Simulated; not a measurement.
# Nd2Mg4, a composed functional: a self-consistent calculation at fixed positions

Program: an electronic-structure code (development build), plane waves with its own PAW datasets. The cell matches entry 1537775 of the Crystallography Open Database, at 1.021 times its volume per atom.

## Input

Lengths are in Å, energies in eV and positions fractional. Keys for the starting density, mixing and convergence are left out.

```yaml
crystal:
  lattice:
    - [0.0, 4.36553042, 4.36553042]
    - [4.36553042, 0.0, 4.36553042]
    - [4.36553042, 4.36553042, 0.0]
  atoms:
    - { symbol: Nd, position: [0.0, 0.0, 0.0] }
    - { symbol: Nd, position: [0.25, 0.25, 0.25] }
    - { symbol: Mg, position: [0.625, 0.625, 0.625] }
    - { symbol: Mg, position: [0.125, 0.625, 0.625] }
    - { symbol: Mg, position: [0.625, 0.625, 0.125] }
    - { symbol: Mg, position: [0.625, 0.125, 0.625] }
kpoints:
  mp_grid: { grid: [4, 4, 4], shift: [0.0, 0.0, 0.0] }
magnetization:
  spin_polarized: false
scf:
  occupations: { method: fermi_dirac, width: 0.0225 }
  lower_state_search: "off"
hamiltonian:
  pseudopotentials: { kind: paw }
  xc:
    exchange: { pbe: { weight: 1.0, kappa: 0.576, mu: 0.1379 } }
    correlation: pbesol
basis:
  ecutwfc: 420
```

## Result

- Free energy: -22147.4924 eV per cell, -3691.2487 eV per atom (its zero depends on the PAW datasets)
- Energy extrapolated to zero smearing: -22147.4278 eV per cell
- Valence electrons: 68
- k-points at the start of the run: 8
- Spin: not polarised

Electrons near each atom are the smooth valence density's integral over a sphere (radii in Å: Nd 1.40, Mg 1.40). The spheres may overlap, only waves up to 11 Å⁻¹ are summed, and the values aren't ionic charges.

| Atom | Electrons |
|---|---|
| Nd 1 | 11.47 |
| Nd 2 | 11.47 |
| Mg 3 | 8.91 |
| Mg 4 | 8.91 |
| Mg 5 | 8.91 |
| Mg 6 | 8.91 |

Long-wave Fourier components of the smooth valence density, as its integral over the cell times exp(-iG·r), in electrons:

| h k l | d, Å | Re | Im |
|---|---|---|---|
| 0 0 1 | 5.041 | -1.86 | 1.86 |
| 0 1 0 | 5.041 | -1.86 | 1.86 |
| 1 0 0 | 5.041 | -1.86 | 1.86 |
| 1 1 1 | 5.041 | -1.86 | -1.86 |
| 0 1 -1 | 3.087 | 13.4 | 0.00 |
| 1 0 -1 | 3.087 | 13.4 | 0.00 |
| 1 1 2 | 3.087 | 13.4 | 0.00 |
| 1 2 1 | 3.087 | 13.4 | 0.00 |
| 1 -1 0 | 3.087 | 13.4 | 0.00 |
| 2 1 1 | 3.087 | 13.4 | 0.00 |
| 1 1 -1 | 2.632 | 14.9 | -14.9 |
| 1 2 0 | 2.632 | 14.9 | 14.9 |
| 2 1 0 | 2.632 | 14.9 | 14.9 |
| 2 2 1 | 2.632 | 14.9 | -14.9 |

This state isn't known to be the ground state.
